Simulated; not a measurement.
# Ba2PdS3, r2SCAN: a self-consistent calculation at fixed positions

Program: an electronic-structure code (development build), plane waves with its own PAW datasets. The cell is a known structure type with other elements put in, at an estimated volume. It was generated, and needn't be a real material.

## Input

Lengths are in Å, energies in eV and positions fractional. Keys for the starting density, mixing and convergence are left out.

```yaml
crystal:
  lattice:
    - [0.0, 0.0, 4.182569]
    - [0.0, -4.448382, 0.0]
    - [7.269507, 2.224191, -2.091285]
  atoms:
    - { symbol: Ba, position: [0.3539, 0.3539, 0.7078] }
    - { symbol: Ba, position: [0.6461, 0.6461, 0.2922] }
    - { symbol: Pd, position: [0.0, 0.0, 0.0] }
    - { symbol: S, position: [0.0, 0.5, 0.0] }
    - { symbol: S, position: [0.1519, 0.1519, 0.3038] }
    - { symbol: S, position: [0.8481, 0.8481, 0.6962] }
kpoints:
  mp_grid: { grid: [5, 4, 3], shift: [0.5, 0.5, 0.0] }
magnetization:
  spin_polarized: false
scf:
  occupations: { method: fermi_dirac }
  lower_state_search: "off"
hamiltonian:
  pseudopotentials: { kind: paw }
  xc: r2scan
basis:
  ecutwfc: 500
```

## Result

- Free energy: -21641.0731 eV per cell, -3606.8455 eV per atom (its zero depends on the PAW datasets)
- Energy extrapolated to zero smearing: -21641.0694 eV per cell
- Valence electrons: 56
- k-points at the start of the run: 30
- Spin: not polarised

Electrons near each atom are the smooth valence density's integral over a sphere (radii in Å: Ba 1.40, Pd 1.40, S 1.32). The spheres may overlap, only waves up to 11 Å⁻¹ are summed, and the values aren't ionic charges.

| Atom | Electrons |
|---|---|
| Ba 1 | 7.47 |
| Ba 2 | 7.47 |
| Pd 3 | 17.88 |
| S 4 | 5.77 |
| S 5 | 5.61 |
| S 6 | 5.61 |

Long-wave Fourier components of the smooth valence density, as its integral over the cell times exp(-iG·r), in electrons:

| h k l | d, Å | Re | Im |
|---|---|---|---|
| 0 0 1 | 7.269 | 14.1 | 0.00 |
| 0 1 0 | 4.254 | 8.09 | 0.00 |
| 0 1 -1 | 4.254 | 8.09 | 0.00 |
| 1 0 0 | 4.019 | 15.9 | 0.00 |
| 1 0 -1 | 4.019 | 15.9 | 0.00 |
| 0 0 2 | 3.635 | 3.03 | 0.00 |
| 0 1 1 | 3.277 | 10.7 | 0.00 |
| 0 1 -2 | 3.277 | 10.7 | 0.00 |
| 1 0 1 | 3.166 | 16.3 | 0.00 |
| 1 0 -2 | 3.166 | 16.3 | 0.00 |
| 1 1 -1 | 3.047 | 21.6 | 0.00 |
| 1 -1 0 | 3.047 | 21.6 | 0.00 |
| 1 1 0 | 2.810 | 5.41 | 0.00 |
| 1 1 -2 | 2.810 | 5.41 | 0.00 |

This state isn't known to be the ground state.
